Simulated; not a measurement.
# Mn3Rh3As3, r2SCAN with spin-orbit coupling: a self-consistent calculation at fixed positions

Program: an electronic-structure code (development build), plane waves with its own PAW datasets. The cell is strained, with displaced atoms. It was generated, and needn't be a real material.

## Input

Lengths are in Å, energies in eV and positions fractional. Keys for the starting density, mixing and convergence are left out.

```yaml
crystal:
  lattice:
    - [6.644646, 0.002909, -0.086921]
    - [-3.319804, 5.705345, -0.071355]
    - [-0.049803, -0.075963, 3.804024]
  atoms:
    - { symbol: Mn, position: [0.587812, 0.999051, 0.517232] }
    - { symbol: Mn, position: [0.387521, 0.414426, 0.453937] }
    - { symbol: Mn, position: [0.969523, 0.579629, 0.492727] }
    - { symbol: Rh, position: [0.262198, 0.996438, 0.977086] }
    - { symbol: Rh, position: [0.747046, 0.759085, 0.952828] }
    - { symbol: Rh, position: [0.993989, 0.239085, 0.990743] }
    - { symbol: As, position: [0.996475, 0.981735, 0.496867] }
    - { symbol: As, position: [0.32314, 0.674318, 0.997216] }
    - { symbol: As, position: [0.647822, 0.298562, 0.021385] }
kpoints:
  mp_grid: { grid: [3, 3, 5], shift: [0.5, 0.0, 0.0] }
magnetization:
  noncollinear: true
  spin_orbit: true
scf:
  occupations: { method: gaussian, width: 0.1679 }
hamiltonian:
  pseudopotentials: { kind: paw_fr }
  xc: r2scan
basis:
  ecutwfc: 500
```

## Result

- Free energy: -45514.6596 eV per cell, -5057.1844 eV per atom (its zero depends on the PAW datasets)
- Energy extrapolated to zero smearing: -45514.5483 eV per cell
- Valence electrons: 141
- k-points at the start of the run: 23
- Spin: spinor wavefunctions, with every site's spin moment under 0.01 μB

Electrons near each atom are the smooth valence density's integral over a sphere (radii in Å: Mn 1.40, Rh 1.40, As 1.40). The spheres may overlap, only waves up to 11 Å⁻¹ are summed, and the values aren't ionic charges.

| Atom | Electrons |
|---|---|
| Mn 1 | 14.24 |
| Mn 2 | 14.09 |
| Mn 3 | 14.14 |
| Rh 4 | 16.51 |
| Rh 5 | 16.33 |
| Rh 6 | 16.32 |
| As 7 | 14.50 |
| As 8 | 14.29 |
| As 9 | 14.32 |

Long-wave Fourier components of the smooth valence density, as the integral over the cell of the density times exp(-iG·r), in electrons:

| h k l | d, Å | Re | Im |
|---|---|---|---|
| 1 0 0 | 5.741 | 4.42 | 0.53 |
| 1 -1 0 | 5.740 | 2.90 | 0.69 |
| 0 1 0 | 5.703 | 9.94 | 0.64 |
| 0 0 1 | 3.801 | 13.8 | 2.08 |
| 2 -1 0 | 3.321 | 10.1 | -0.33 |
| 1 1 0 | 3.300 | 3.84 | 1.98 |
| 1 -2 0 | 3.300 | 4.06 | -5.61 |
| 1 0 -1 | 3.233 | -1.70 | -4.09 |
| 0 1 -1 | 3.223 | 7.46 | -8.26 |
| 1 -1 -1 | 3.173 | -4.43 | 1.41 |
| 1 -1 1 | 3.166 | -6.43 | 1.37 |
| 1 0 1 | 3.108 | -7.57 | -0.32 |
| 0 1 1 | 3.106 | -3.62 | 4.24 |
| 2 0 0 | 2.870 | 6.23 | 5.61 |

A later search on this cell and these settings reached a state 861 meV per atom lower, so the state above isn't the ground state.
